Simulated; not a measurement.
# F12Ca2Pb2, PBE: a self-consistent calculation at fixed positions

Program: an electronic-structure code (development build), plane waves with its own PAW datasets. The cell is strained, with displaced atoms. It was generated, and needn't be a real material.

## Input

Lengths are in Å, energies in eV and positions fractional. Keys for the starting density, mixing and convergence are left out.

```yaml
crystal:
  lattice:
    - [-4.26848, -0.061505, 4.425586]
    - [4.159727, -0.047453, 4.316833]
    - [0.014052, 8.616195, -0.108958]
  atoms:
    - { symbol: F, position: [0.270433, 0.780775, 0.494242] }
    - { symbol: F, position: [0.769317, 0.264171, 0.016401] }
    - { symbol: F, position: [0.980334, 0.983024, 0.264025] }
    - { symbol: F, position: [0.471735, 0.455551, 0.748799] }
    - { symbol: F, position: [0.25577, 0.712926, 0.030943] }
    - { symbol: F, position: [0.731558, 0.263415, 0.500684] }
    - { symbol: F, position: [0.0264, 0.962076, 0.752786] }
    - { symbol: F, position: [0.506717, 0.480151, 0.241838] }
    - { symbol: F, position: [0.24626, 0.237724, 0.997069] }
    - { symbol: F, position: [0.723529, 0.798592, 0.495792] }
    - { symbol: F, position: [0.237001, 0.258783, 0.500064] }
    - { symbol: F, position: [0.740876, 0.77818, 0.000691] }
    - { symbol: Ca, position: [0.002345, 0.998014, 0.491626] }
    - { symbol: Ca, position: [0.496871, 0.48565, 0.003137] }
    - { symbol: Pb, position: [0.965496, 0.991161, 0.006015] }
    - { symbol: Pb, position: [0.510704, 0.536846, 0.478353] }
kpoints:
  mp_grid: { grid: [3, 3, 2], shift: [0.5, 0.5, 0.5] }
magnetization:
  spin_polarized: false
scf:
  occupations: { method: fermi_dirac }
  lower_state_search: "off"
hamiltonian:
  pseudopotentials: { kind: paw }
  xc: pbe
basis:
  ecutwfc: 420
```

## Result

- Free energy: -37153.3671 eV per cell, -2322.0854 eV per atom (its zero depends on the PAW datasets)
- Energy extrapolated to zero smearing: -37153.3669 eV per cell
- Valence electrons: 132
- k-points at the start of the run: 9
- Spin: not polarised

Electrons near each atom are the smooth valence density's integral over a sphere (radii in Å: F 0.96, Ca 1.40, Pb 1.40). The spheres may overlap, only waves up to 11 Å⁻¹ are summed, and the values aren't ionic charges.

| Atom | Electrons |
|---|---|
| F 1 | 6.72 |
| F 2 | 6.74 |
| F 3 | 6.71 |
| F 4 | 6.63 |
| F 5 | 6.67 |
| F 6 | 6.67 |
| F 7 | 6.64 |
| F 8 | 6.73 |
| F 9 | 6.63 |
| F 10 | 6.70 |
| F 11 | 6.64 |
| F 12 | 6.74 |
| Ca 13 | 8.96 |
| Ca 14 | 8.95 |
| Pb 15 | 12.05 |
| Pb 16 | 11.96 |

Long-wave Fourier components of the smooth valence density, as its integral over the cell times exp(-iG·r), in electrons:

| h k l | d, Å | Re | Im |
|---|---|---|---|
| 0 0 1 | 8.614 | -0.26 | -4.99 |
| 1 0 0 | 6.144 | -2.14 | 1.32 |
| 0 1 0 | 5.990 | 2.30 | 1.37 |
| 1 0 -1 | 5.049 | 4.02 | 0.63 |
| 1 0 1 | 4.956 | 9.89 | 2.22 |
| 0 1 -1 | 4.953 | 0.11 | -3.40 |
| 0 1 1 | 4.883 | 3.30 | -1.43 |
| 1 1 0 | 4.369 | 56.8 | 4.71 |
| 0 0 2 | 4.307 | 57.5 | 0.11 |
| 1 -1 0 | 4.213 | 56.6 | 3.37 |
| 1 1 -1 | 3.937 | 1.46 | 11.1 |
| 1 1 1 | 3.858 | -1.44 | 2.43 |
| 1 -1 -1 | 3.789 | -2.18 | 0.96 |
| 1 -1 1 | 3.780 | 3.34 | 0.01 |

This state isn't known to be the ground state.
